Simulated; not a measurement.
# O7Ta2In2, PBE: a self-consistent calculation at fixed positions

Program: an electronic-structure code (development build), plane waves with its own PAW datasets. The cell is a crystal's, with a point defect. It was generated, and needn't be a real material.

## Input

Lengths are in Å, energies in eV and positions fractional. Keys for the starting density, mixing and convergence are left out.

```yaml
crystal:
  lattice:
    - [4.951317, -0.094214, 0.052281]
    - [-0.112643, 6.074473, 0.117134]
    - [-0.075673, 0.107069, 5.151849]
  atoms:
    - { symbol: O, position: [0.210511, 0.099572, 0.612085] }
    - { symbol: O, position: [0.749197, 0.146175, 0.948741] }
    - { symbol: O, position: [0.763573, 0.887034, 0.39385] }
    - { symbol: O, position: [0.247053, 0.871695, 0.114356] }
    - { symbol: O, position: [0.730333, 0.411585, 0.423086] }
    - { symbol: O, position: [0.738618, 0.625047, 0.912866] }
    - { symbol: O, position: [0.288471, 0.609055, 0.57822] }
    - { symbol: Ta, position: [0.473918, 0.665337, 0.260716] }
    - { symbol: Ta, position: [0.459853, 0.331445, 0.742495] }
    - { symbol: In, position: [0.96715, 0.13634, 0.259466] }
    - { symbol: In, position: [0.971924, 0.821936, 0.779813] }
kpoints:
  mp_grid: { grid: [4, 3, 4], shift: [0.0, 0.0, 0.5] }
magnetization:
  spin_polarized: false
scf:
  occupations: { method: fermi_dirac, width: 0.012 }
  lower_state_search: "off"
hamiltonian:
  pseudopotentials: { kind: paw }
  xc: pbe
basis:
  ecutwfc: 420
```

## Result

- Free energy: -35033.5512 eV per cell, -3184.8683 eV per atom (its zero depends on the PAW datasets)
- Energy extrapolated to zero smearing: -35033.5512 eV per cell
- Valence electrons: 94
- k-points at the start of the run: 24
- Spin: not polarised

Electrons near each atom are the smooth valence density's integral over a sphere (radii in Å: O 0.95, Ta 1.40, In 1.40). The spheres may overlap, only waves up to 11 Å⁻¹ are summed, and the values aren't ionic charges.

| Atom | Electrons |
|---|---|
| O 1 | 5.70 |
| O 2 | 5.69 |
| O 3 | 5.77 |
| O 4 | 5.76 |
| O 5 | 5.63 |
| O 6 | 5.81 |
| O 7 | 5.78 |
| Ta 8 | 11.60 |
| Ta 9 | 11.08 |
| In 10 | 11.95 |
| In 11 | 12.01 |

Long-wave Fourier components of the smooth valence density, as its integral over the cell times exp(-iG·r), in electrons:

| h k l | d, Å | Re | Im |
|---|---|---|---|
| 0 1 0 | 6.067 | 4.45 | 5.97 |
| 0 0 1 | 5.149 | -3.84 | 0.91 |
| 1 0 0 | 4.949 | 0.76 | 5.77 |
| 0 1 1 | 4.006 | 6.85 | -1.74 |
| 1 -1 0 | 3.907 | 17.7 | -1.23 |
| 0 1 -1 | 3.850 | 1.99 | 7.54 |
| 1 1 0 | 3.767 | 23.2 | -0.91 |
| 1 0 -1 | 3.574 | -2.16 | 5.02 |
| 1 0 1 | 3.563 | 6.08 | 5.14 |
| 1 -1 -1 | 3.156 | -27.2 | -10.3 |
| 1 1 1 | 3.074 | -21.4 | -8.03 |
| 1 -1 1 | 3.071 | 17.6 | 1.58 |
| 0 2 0 | 3.034 | -8.59 | -6.15 |
| 1 1 -1 | 3.008 | 22.3 | 8.18 |

This state isn't known to be the ground state.
